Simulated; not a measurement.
# MnCl2F2H4, PBEsol: a self-consistent calculation at fixed positions

Program: an electronic-structure code (development build), plane waves with its own PAW datasets. The cell is a known structure type with other elements put in, at an estimated volume. It was generated, and needn't be a real material.

## Input

Lengths are in Å, energies in eV and positions fractional. Keys for the starting density, mixing and convergence are left out.

```yaml
crystal:
  lattice:
    - [3.73874669, 4.44067563, 0.0]
    - [3.73874669, -4.44067563, 0.0]
    - [0.56153343, 0.0, -3.68255177]
  atoms:
    - { symbol: Mn, position: [0.0, 0.0, 0.0], spin: 4.5 }
    - { symbol: Cl, position: [0.24089, 0.24089, 0.4415], spin: 0.0 }
    - { symbol: Cl, position: [0.75911, 0.75911, 0.5585], spin: 0.0 }
    - { symbol: F, position: [0.24432, 0.75568, 0.0], spin: 0.0 }
    - { symbol: F, position: [0.75568, 0.24432, 0.0], spin: 0.0 }
    - { symbol: H, position: [0.408189, 0.786764, 0.889308], spin: 0.0 }
    - { symbol: H, position: [0.213236, 0.591811, 0.110692], spin: 0.0 }
    - { symbol: H, position: [0.591811, 0.213236, 0.110692], spin: 0.0 }
    - { symbol: H, position: [0.786764, 0.408189, 0.889308], spin: 0.0 }
kpoints:
  mp_grid: { grid: [3, 3, 5], shift: [0.0, 0.0, 0.5] }
magnetization:
  spin_polarized: true
scf:
  occupations: { method: fermi_dirac, width: 0.1319 }
hamiltonian:
  pseudopotentials: { kind: paw }
  xc: pbesol
basis:
  ecutwfc: 420
```

## Result

- Free energy: -7648.9965 eV per cell, -849.8885 eV per atom (its zero depends on the PAW datasets)
- Energy extrapolated to zero smearing: -7648.8868 eV per cell
- Valence electrons: 47
- k-points at the start of the run: 16
- Spin: collinear
- Total spin moment of the cell: about 4.0 μB

Electrons near each atom are the smooth valence density's integral over a sphere (radii in Å: Mn 1.40, Cl 1.28, F 0.96, H 0.66). The spheres may overlap, only waves up to 11 Å⁻¹ are summed, and the values aren't ionic charges. The spin moments are the program's own, from other spheres that don't overlap.

| Atom | Electrons | Spin moment, μB |
|---|---|---|
| Mn 1 | 14.10 | 3.59 |
| Cl 2 | 6.18 | 0.03 |
| Cl 3 | 6.18 | 0.03 |
| F 4 | 6.93 | 0.00 |
| F 5 | 6.93 | 0.00 |
| H 6 | 0.96 | -0.01 |
| H 7 | 0.96 | -0.01 |
| H 8 | 0.96 | -0.01 |
| H 9 | 0.96 | -0.01 |

Long-wave Fourier components of the smooth valence density, as its integral over the cell times exp(-iG·r), in electrons:

| h k l | d, Å | Re | Im |
|---|---|---|---|
| 0 1 0 | 5.682 | 13.4 | 0.00 |
| 1 0 0 | 5.682 | 13.4 | 0.00 |
| 1 -1 0 | 4.441 | 8.59 | 0.00 |
| 1 1 0 | 3.696 | 14.9 | 0.00 |
| 0 0 1 | 3.683 | 16.5 | 0.00 |
| 0 1 1 | 3.268 | 7.32 | 0.00 |
| 1 0 1 | 3.268 | 7.32 | 0.00 |
| 0 1 -1 | 2.939 | 12.5 | 0.00 |
| 1 0 -1 | 2.939 | 12.5 | 0.00 |
| 0 2 0 | 2.841 | -7.00 | 0.00 |
| 2 0 0 | 2.841 | -7.00 | 0.00 |
| 1 -1 1 | 2.835 | -7.15 | 0.00 |
| 1 -1 -1 | 2.835 | -7.15 | 0.00 |
| 1 1 1 | 2.831 | 27.5 | 0.00 |

This state isn't known to be the ground state.
